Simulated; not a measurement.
# B4Ho2, PBE: a self-consistent calculation at fixed positions

Program: an electronic-structure code (development build), plane waves with its own PAW datasets. The cell matches entry 1510717 of the Crystallography Open Database, at 0.998 times its volume per atom.

## Input

Lengths are in Å, energies in eV and positions fractional. Keys for the starting density, mixing and convergence are left out.

```yaml
crystal:
  lattice:
    - [1.63916234, 2.83911311, 0.0]
    - [4.91748703, -2.83911311, 0.0]
    - [0.0, 0.0, 3.80989089]
  atoms:
    - { symbol: B, position: [0.0, 0.3333, 0.5] }
    - { symbol: B, position: [0.5, 0.8333, 0.5] }
    - { symbol: B, position: [0.49995, 0.16665, 0.5] }
    - { symbol: B, position: [0.99995, 0.66665, 0.5] }
    - { symbol: Ho, position: [0.0, 0.0, 0.0], spin: 4.0 }
    - { symbol: Ho, position: [0.5, 0.5, 0.0], spin: -4.0 }
kpoints:
  mp_grid: { grid: [6, 3, 5], shift: [0.0, 0.0, 0.5] }
magnetization:
  spin_polarized: true
scf:
  occupations: { method: gaussian, width: 0.1511 }
hamiltonian:
  pseudopotentials: { kind: paw }
  xc: pbe
basis:
  ecutwfc: 420
```

## Result

- Free energy: -23265.1240 eV per cell, -3877.5207 eV per atom (its zero depends on the PAW datasets)
- Energy extrapolated to zero smearing: -23265.1056 eV per cell
- Valence electrons: 54
- k-points at the start of the run: 46 (the crystal's symmetry wasn't imposed)
- Spin: collinear
- Total spin moment of the cell: about 0.0 μB

Electrons near each atom are the smooth valence density's integral over a sphere (radii in Å: B 1.15, Ho 1.40). The spheres may overlap, only waves up to 11 Å⁻¹ are summed, and the values aren't ionic charges. The spin moments are the program's own, from other spheres that don't overlap.

| Atom | Electrons | Spin moment, μB |
|---|---|---|
| B 1 | 2.97 | 0.01 |
| B 2 | 2.97 | -0.01 |
| B 3 | 2.97 | -0.01 |
| B 4 | 2.97 | 0.01 |
| Ho 5 | 19.09 | 3.84 |
| Ho 6 | 19.09 | -3.84 |

Long-wave Fourier components of the smooth valence density, as its integral over the cell times exp(-iG·r), in electrons:

| h k l | d, Å | Re | Im |
|---|---|---|---|
| 0 0 1 | 3.810 | 23.6 | 0.00 |
| 1 -1 0 | 2.839 | 23.2 | 0.00 |
| 0 2 0 | 2.839 | 23.2 | 0.00 |
| 1 1 0 | 2.839 | 23.2 | 0.00 |
| 1 -1 1 | 2.276 | 22.9 | 0.00 |
| 1 -1 -1 | 2.276 | 22.9 | 0.00 |
| 0 2 1 | 2.276 | 22.9 | 0.00 |
| 0 2 -1 | 2.276 | 22.9 | 0.00 |
| 1 1 1 | 2.276 | 22.9 | 0.00 |
| 1 1 -1 | 2.276 | 22.9 | 0.00 |
| 0 0 2 | 1.905 | 18.7 | 0.00 |
| 1 -3 0 | 1.639 | 14.3 | 0.00 |
| 2 0 0 | 1.639 | 14.3 | 0.00 |
| 1 3 0 | 1.639 | 14.3 | 0.00 |

This state isn't known to be the ground state. An open f shell has many self-consistent states, and a run often ends in a higher one.
